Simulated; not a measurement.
# CaTiO3, r2SCAN0: a self-consistent calculation at fixed positions

Program: an electronic-structure code (development build), plane waves with its own PAW datasets. The cell is strained, with displaced atoms. It was generated, and needn't be a real material.

## Input

Lengths are in Å, energies in eV and positions fractional. Keys for the starting density, mixing and convergence are left out.

```yaml
crystal:
  lattice:
    - [2.677785, 2.687884, -0.016719]
    - [2.659551, -2.669866, -0.004466]
    - [0.015092, 0.008624, -3.822282]
  atoms:
    - { symbol: Ca, position: [0.512242, 0.489191, 0.003347] }
    - { symbol: Ti, position: [0.005353, 0.017305, 0.505594], spin: 1.0 }
    - { symbol: O, position: [0.985489, 0.0173, 0.015674] }
    - { symbol: O, position: [0.490137, 0.9783, 0.490979] }
    - { symbol: O, position: [0.034938, 0.495415, 0.513498] }
kpoints:
  mp_grid: { grid: [3, 3, 3], shift: [0, 0, 0] }
magnetization:
  spin_polarized: true
scf:
  occupations: { method: fermi_dirac, width: 0.023 }
hamiltonian:
  pseudopotentials: { kind: paw }
  xc: r2scan0
basis:
  ecutwfc: 500
```

## Result

The hybrid ran on the mesh above. Its free energy and density were then corrected to a 5×5×5 mesh, by adding the change that an r2SCAN run showed between the two meshes.

- Free energy: -6038.0773 eV per cell, -1207.6155 eV per atom (its zero depends on the PAW datasets)
- Valence electrons: 40
- k-points at the start of the run: 14
- Spin: collinear, with every site's spin moment under 0.01 μB

Electrons near each atom are the smooth valence density's integral over a sphere (radii in Å: Ca 1.40, Ti 1.40, O 0.95). The spheres may overlap, only waves up to 11 Å⁻¹ are summed, and the values aren't ionic charges.

| Atom | Electrons |
|---|---|
| Ca 1 | 8.35 |
| Ti 2 | 12.58 |
| O 3 | 5.85 |
| O 4 | 5.85 |
| O 5 | 5.87 |

Long-wave Fourier components of the smooth valence density, as the integral over the cell of the density times exp(-iG·r), in electrons:

| h k l | d, Å | Re | Im |
|---|---|---|---|
| 0 0 1 | 3.822 | -6.85 | -0.22 |
| 1 0 0 | 3.794 | 6.72 | -0.75 |
| 0 1 0 | 3.768 | 6.72 | -1.37 |
| 1 0 1 | 2.705 | -7.12 | 2.71 |
| 0 1 1 | 2.687 | -7.23 | -1.23 |
| 1 0 -1 | 2.681 | -7.31 | 1.68 |
| 0 1 -1 | 2.680 | -7.25 | 0.14 |
| 1 -1 0 | 2.679 | 7.25 | 1.97 |
| 1 1 0 | 2.669 | 7.33 | -1.09 |
| 1 -1 1 | 2.198 | 8.94 | -1.74 |
| 1 1 1 | 2.196 | 9.02 | 0.36 |
| 1 -1 -1 | 2.189 | 8.93 | -1.08 |
| 1 1 -1 | 2.180 | 9.07 | 1.04 |
| 0 0 2 | 1.911 | 16.3 | -1.19 |

This state isn't known to be the ground state. A hybrid can settle in a wrong state on a partly filled d or f shell, so these values are doubtful.
